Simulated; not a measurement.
# La3Ga7Co2, revPBE: a self-consistent calculation at fixed positions

Program: an electronic-structure code (development build), plane waves with its own PAW datasets. The cell is a known structure type with other elements put in, then strained and with its atoms displaced. It was generated, and needn't be a real material.

## Input

Lengths are in Å, energies in eV and positions fractional. Keys for the starting density, mixing and convergence are left out.

```yaml
crystal:
  lattice:
    - [4.300334, 0.082661, 0.152069]
    - [1.901645, -12.645447, 0.276523]
    - [-0.152401, 0.066829, -4.315973]
  atoms:
    - { symbol: La, position: [0.181425, 0.638588, 0.066187] }
    - { symbol: La, position: [0.892217, 0.360015, 0.037911] }
    - { symbol: Ga, position: [0.127355, 0.791439, 0.506745] }
    - { symbol: Ga, position: [0.910009, 0.18825, 0.511305] }
    - { symbol: La, position: [0.416095, 0.03109, 0.464148] }
    - { symbol: Ga, position: [0.014665, 0.984656, 0.989692] }
    - { symbol: Ga, position: [0.278184, 0.438258, 0.487457] }
    - { symbol: Ga, position: [0.703663, 0.571686, 0.541365] }
    - { symbol: Ga, position: [0.370386, 0.181158, 0.913234] }
    - { symbol: Ga, position: [0.561338, 0.828332, 0.948301] }
    - { symbol: Co, position: [0.359811, 0.242119, 0.419783] }
    - { symbol: Co, position: [0.628325, 0.742366, 0.528908] }
kpoints:
  mp_grid: { grid: [4, 2, 4], shift: [0.0, 0.0, 0.5] }
magnetization:
  spin_polarized: false
scf:
  occupations: { method: fermi_dirac }
  lower_state_search: "off"
hamiltonian:
  pseudopotentials: { kind: paw }
  xc: revpbe
basis:
  ecutwfc: 420
```

## Result

- Free energy: -55540.6921 eV per cell, -4628.3910 eV per atom (its zero depends on the PAW datasets)
- Energy extrapolated to zero smearing: -55540.5540 eV per cell
- Valence electrons: 158
- k-points at the start of the run: 16
- Spin: not polarised

Electrons near each atom are the smooth valence density's integral over a sphere (radii in Å: La 1.40, Ga 1.40, Co 1.39). The spheres may overlap, only waves up to 11 Å⁻¹ are summed, and the values aren't ionic charges.

| Atom | Electrons |
|---|---|
| La 1 | 8.34 |
| La 2 | 8.32 |
| Ga 3 | 12.42 |
| Ga 4 | 12.43 |
| La 5 | 8.53 |
| Ga 6 | 11.96 |
| Ga 7 | 12.16 |
| Ga 8 | 12.31 |
| Ga 9 | 12.43 |
| Ga 10 | 12.29 |
| Co 11 | 17.23 |
| Co 12 | 17.35 |

Long-wave Fourier components of the smooth valence density, as its integral over the cell times exp(-iG·r), in electrons:

| h k l | d, Å | Re | Im |
|---|---|---|---|
| 0 1 0 | 12.675 | 5.76 | 0.06 |
| 0 2 0 | 6.337 | -32.1 | -6.70 |
| 0 0 1 | 4.306 | -33.9 | 2.63 |
| 1 0 0 | 4.258 | -12.4 | -12.7 |
| 0 3 0 | 4.225 | -17.9 | -1.34 |
| 1 1 0 | 4.202 | -18.7 | -8.95 |
| 0 1 -1 | 4.119 | 26.2 | -3.95 |
| 0 1 1 | 4.036 | 9.45 | 3.96 |
| 1 -1 0 | 3.889 | 23.8 | -0.19 |
| 1 2 0 | 3.764 | 21.0 | 4.99 |
| 0 2 -1 | 3.618 | 18.3 | 11.4 |
| 0 2 1 | 3.508 | 22.8 | 9.86 |
| 1 -2 0 | 3.342 | 12.4 | -1.52 |
| 1 3 0 | 3.211 | 14.4 | 5.26 |

This state isn't known to be the ground state.
